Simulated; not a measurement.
# MnF3, PBE +U: a self-consistent calculation at fixed positions

Program: an electronic-structure code (development build), plane waves with its own PAW datasets. The cell is a known structure type with other elements put in, at an estimated volume. It was generated, and needn't be a real material.

## Input

Lengths are in Å, energies in eV and positions fractional. Keys for the starting density, mixing and convergence are left out.

```yaml
crystal:
  lattice:
    - [3.89298738, 0.0, 0.0]
    - [0.0, 3.89298738, 0.0]
    - [0.0, 0.0, 3.89298738]
  atoms:
    - { symbol: Mn, position: [0.0, 0.0, 0.0], spin: 4.0 }
    - { symbol: F, position: [0.5, 0.0, 0.0] }
    - { symbol: F, position: [0.0, 0.5, 0.0] }
    - { symbol: F, position: [0.0, 0.0, 0.5] }
kpoints:
  mp_grid: { grid: [5, 5, 5], shift: [0.5, 0.5, 0.5] }
magnetization:
  spin_polarized: true
scf:
  occupations: { method: gaussian, width: 0.0959 }
hamiltonian:
  pseudopotentials: { kind: paw }
  xc: pbe
  hubbard:
    projectors: all-electron-ortho-atomic
    sites: [{ species: Mn, l: d, u_eff: 5.38 }]
basis:
  ecutwfc: 420
```

## Result

- Free energy: -6323.1365 eV per cell, -1580.7841 eV per atom (its zero depends on the PAW datasets)
- Energy extrapolated to zero smearing: -6323.1346 eV per cell
- Valence electrons: 36
- k-points at the start of the run: 10
- Spin: collinear
- Total spin moment of the cell: about 4.0 μB

Electrons near each atom are the smooth valence density's integral over a sphere (radii in Å: Mn 1.40, F 0.96). The spheres may overlap, only waves up to 11 Å⁻¹ are summed, and the values aren't ionic charges. The spin moments are the program's own, from other spheres that don't overlap.

| Atom | Electrons | Spin moment, μB |
|---|---|---|
| Mn 1 | 14.82 | 3.59 |
| F 2 | 6.73 | -0.05 |
| F 3 | 6.73 | -0.05 |
| F 4 | 6.73 | -0.05 |

Eigenvalues of the Hubbard occupation matrices (spin up; spin down):

- Mn 1 3d: 0.74 0.74 1.00 1.00 1.00; 0.05 0.05 0.05 0.12 0.12

Long-wave Fourier components of the smooth valence density, as the integral over the cell of the density times exp(-iG·r), in electrons:

| h k l | d, Å | Re | Im |
|---|---|---|---|
| 0 0 1 | 3.893 | 17.5 | 0.00 |
| 0 1 0 | 3.893 | 17.5 | 0.00 |
| 1 0 0 | 3.893 | 17.5 | 0.00 |
| 0 1 1 | 2.753 | 4.38 | 0.00 |
| 0 1 -1 | 2.753 | 4.38 | 0.00 |
| 1 0 1 | 2.753 | 4.38 | 0.00 |
| 1 0 -1 | 2.753 | 4.38 | 0.00 |
| 1 1 0 | 2.753 | 4.38 | 0.00 |
| 1 -1 0 | 2.753 | 4.38 | 0.00 |
| 1 1 1 | 2.248 | -5.06 | 0.00 |
| 1 1 -1 | 2.248 | -5.06 | 0.00 |
| 1 -1 1 | 2.248 | -5.06 | 0.00 |
| 1 -1 -1 | 2.248 | -5.06 | 0.00 |
| 0 0 2 | 1.946 | 18.9 | 0.00 |

This state isn't known to be the ground state.
